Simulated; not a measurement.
# TaGa2, PBE0: a self-consistent calculation at fixed positions

Program: an electronic-structure code (development build), plane waves with its own PAW datasets. The cell is a known structure type with other elements put in, at an estimated volume. It was generated, and needn't be a real material.

## Input

Lengths are in Å, energies in eV and positions fractional. Keys for the starting density, mixing and convergence are left out.

```yaml
crystal:
  lattice:
    - [3.782847, 0.0, 0.0]
    - [-1.891423, 3.276046, 0.0]
    - [0.0, 0.0, 4.012669]
  atoms:
    - { symbol: Ta, position: [0.0, 0.0, 0.0] }
    - { symbol: Ga, position: [0.3333, 0.6667, 0.5] }
    - { symbol: Ga, position: [0.6666, 0.3333, 0.5] }
kpoints:
  mp_grid: { grid: [3, 3, 3], shift: [0, 0, 0] }
magnetization:
  spin_polarized: false
scf:
  occupations: { method: gaussian, width: 0.0127 }
hamiltonian:
  pseudopotentials: { kind: paw }
  xc: pbe0
basis:
  ecutwfc: 420
```

## Result

The hybrid ran on the mesh above. Its free energy and density were then corrected to a 6×6×5 mesh, by adding the change that a PBE run showed between the two meshes.

- Free energy: -17495.5100 eV per cell, -5831.8367 eV per atom (its zero depends on the PAW datasets)
- Valence electrons: 39
- k-points at the start of the run: 8
- Spin: not polarised

Electrons near each atom are the smooth valence density's integral over a sphere (radii in Å: Ta 1.40, Ga 1.40). The spheres may overlap, only waves up to 11 Å⁻¹ are summed, and the values aren't ionic charges.

| Atom | Electrons |
|---|---|
| Ta 1 | 10.88 |
| Ga 2 | 12.81 |
| Ga 3 | 12.81 |

Long-wave Fourier components of the smooth valence density, as its integral over the cell times exp(-iG·r), in electrons:

| h k l | d, Å | Re | Im |
|---|---|---|---|
| 0 0 1 | 4.013 | -12.3 | 0.00 |
| 0 1 0 | 3.276 | -2.41 | 0.00 |
| 1 -1 0 | 3.276 | -2.42 | 0.00 |
| 1 0 0 | 3.276 | -2.42 | 0.00 |
| 0 1 1 | 2.538 | 13.3 | 0.00 |
| 0 1 -1 | 2.538 | 13.3 | 0.00 |
| 1 -1 1 | 2.538 | 13.4 | 0.00 |
| 1 -1 -1 | 2.538 | 13.4 | 0.00 |
| 1 0 1 | 2.538 | 13.4 | 0.00 |
| 1 0 -1 | 2.538 | 13.4 | 0.00 |
| 0 0 2 | 2.006 | 17.2 | 0.00 |
| 1 -2 0 | 1.891 | 16.3 | 0.00 |
| 1 1 0 | 1.891 | 16.3 | 0.00 |
| 2 -1 0 | 1.891 | 16.3 | 0.01 |

This state isn't known to be the ground state.
